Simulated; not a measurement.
# Se2Si2Zr2, a composed functional: a self-consistent calculation at fixed positions

Program: an electronic-structure code (development build), plane waves with its own PAW datasets. The cell is a known structure type with other elements put in, at an estimated volume. It was generated, and needn't be a real material.

## Input

Lengths are in Å, energies in eV and positions fractional. Keys for the starting density, mixing and convergence are left out.

```yaml
crystal:
  lattice:
    - [3.69144, 0.0, 0.0]
    - [0.0, 3.69144, 0.0]
    - [0.0, 0.0, 8.39011]
  atoms:
    - { symbol: Se, position: [0.0, 0.5, 0.622] }
    - { symbol: Se, position: [0.5, 0.0, 0.378] }
    - { symbol: Si, position: [0.0, 0.0, 0.0] }
    - { symbol: Si, position: [0.5, 0.5, 0.0] }
    - { symbol: Zr, position: [0.0, 0.5, 0.2725] }
    - { symbol: Zr, position: [0.5, 0.0, 0.7275] }
kpoints:
  mp_grid: { grid: [5, 5, 2], shift: [0.5, 0.5, 0.0] }
magnetization:
  spin_polarized: false
scf:
  occupations: { method: fermi_dirac }
  lower_state_search: "off"
hamiltonian:
  pseudopotentials: { kind: paw }
  xc:
    exchange: { pbe: { weight: 1.0, kappa: 0.633, mu: 0.1473 } }
    correlation: { pbe: { weight: 1.0, beta: 0.0416 } }
basis:
  ecutwfc: 420
```

## Result

- Free energy: -20422.4899 eV per cell, -3403.7483 eV per atom (its zero depends on the PAW datasets)
- Energy extrapolated to zero smearing: -20422.4574 eV per cell
- Valence electrons: 64
- k-points at the start of the run: 12
- Spin: not polarised

Electrons near each atom are the smooth valence density's integral over a sphere (radii in Å: Se 1.40, Si 1.40, Zr 1.40). The spheres may overlap, only waves up to 11 Å⁻¹ are summed, and the values aren't ionic charges.

| Atom | Electrons |
|---|---|
| Se 1 | 15.21 |
| Se 2 | 15.21 |
| Si 3 | 3.36 |
| Si 4 | 3.36 |
| Zr 5 | 10.02 |
| Zr 6 | 10.02 |

Long-wave Fourier components of the smooth valence density, as its integral over the cell times exp(-iG·r), in electrons:

| h k l | d, Å | Re | Im |
|---|---|---|---|
| 0 0 1 | 8.390 | -17.9 | 0.00 |
| 0 0 2 | 4.195 | -10.3 | 0.00 |
| 0 1 1 | 3.379 | 0.00 | -2.97 |
| 0 1 -1 | 3.379 | 0.00 | 2.97 |
| 1 0 1 | 3.379 | 0.00 | 2.97 |
| 1 0 -1 | 3.379 | 0.00 | -2.97 |
| 0 0 3 | 2.797 | 19.7 | 0.00 |
| 0 1 2 | 2.771 | 0.00 | 17.7 |
| 0 1 -2 | 2.771 | 0.00 | -17.7 |
| 1 0 2 | 2.771 | 0.00 | -17.7 |
| 1 0 -2 | 2.771 | 0.00 | 17.7 |
| 1 1 0 | 2.610 | -28.3 | 0.00 |
| 1 -1 0 | 2.610 | -28.3 | 0.00 |
| 1 1 1 | 2.492 | 16.1 | 0.00 |

This state isn't known to be the ground state.
